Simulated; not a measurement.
# COH4, PBE: a self-consistent calculation at fixed positions

Program: an electronic-structure code (development build), plane waves with its own PAW datasets. The system is an isolated atom, molecule or cluster in a periodic box.

## Input

Lengths are in Å, energies in eV and positions fractional. Keys for the starting density, mixing and convergence are left out.

```yaml
crystal:
  lattice:
    - [12.952169, 0.0, 0.0]
    - [0.0, 13.394657, 0.0]
    - [0.0, 0.0, 13.454742]
  atoms:
    - { symbol: C, position: [0.51291709, 0.467547503, 0.501668333] }
    - { symbol: O, position: [0.514431688, 0.568386821, 0.468929404] }
    - { symbol: H, position: [0.437999431, 0.439688495, 0.49887279] }
    - { symbol: H, position: [0.562000569, 0.423530277, 0.45818556] }
    - { symbol: H, position: [0.542481813, 0.464245554, 0.578361098] }
    - { symbol: H, position: [0.469554353, 0.576469723, 0.421638902] }
kpoints:
  mp_grid: { grid: [1, 1, 1], shift: [0.0, 0.0, 0.0] }
magnetization:
  spin_polarized: false
scf:
  occupations: { method: fermi_dirac }
  lower_state_search: "off"
hamiltonian:
  pseudopotentials: { kind: paw }
  xc: pbe
basis:
  ecutwfc: 420
```

## Result

- Free energy: -881.4511 eV per cell, -146.9085 eV per atom (its zero depends on the PAW datasets)
- Energy extrapolated to zero smearing: -881.4511 eV per cell
- Valence electrons: 14
- k-points at the start of the run: 1
- Spin: not polarised

Electrons near each atom are the smooth valence density's integral over a sphere (radii in Å: C 1.06, O 0.95, H 0.66). The spheres may overlap, only waves up to 11 Å⁻¹ are summed, and the values aren't ionic charges.

| Atom | Electrons |
|---|---|
| C 1 | 4.85 |
| O 2 | 6.06 |
| H 3 | 0.95 |
| H 4 | 0.95 |
| H 5 | 0.87 |
| H 6 | 1.36 |

Long-wave Fourier components of the smooth valence density, as its integral over the cell times exp(-iG·r), in electrons:

| h k l | d, Å | Re | Im |
|---|---|---|---|
| 0 0 1 | 13.455 | -13.4 | -1.31 |
| 0 1 0 | 13.395 | -12.7 | 1.19 |
| 1 0 0 | 12.952 | -13.4 | 1.01 |
| 0 1 1 | 9.493 | 12.8 | 0.00 |
| 0 1 -1 | 9.493 | 11.5 | -2.26 |
| 1 0 1 | 9.331 | 12.9 | 0.32 |
| 1 0 -1 | 9.331 | 12.8 | -2.22 |
| 1 1 0 | 9.311 | 12.2 | -2.14 |
| 1 -1 0 | 9.311 | 12.3 | 0.30 |
| 1 1 1 | 7.657 | -12.3 | 0.94 |
| 1 1 -1 | 7.657 | -11.0 | 3.11 |
| 1 -1 1 | 7.657 | -11.1 | -1.41 |
| 1 -1 -1 | 7.657 | -12.3 | 0.82 |
| 0 0 2 | 6.727 | 11.6 | 2.45 |

This state isn't known to be the ground state.
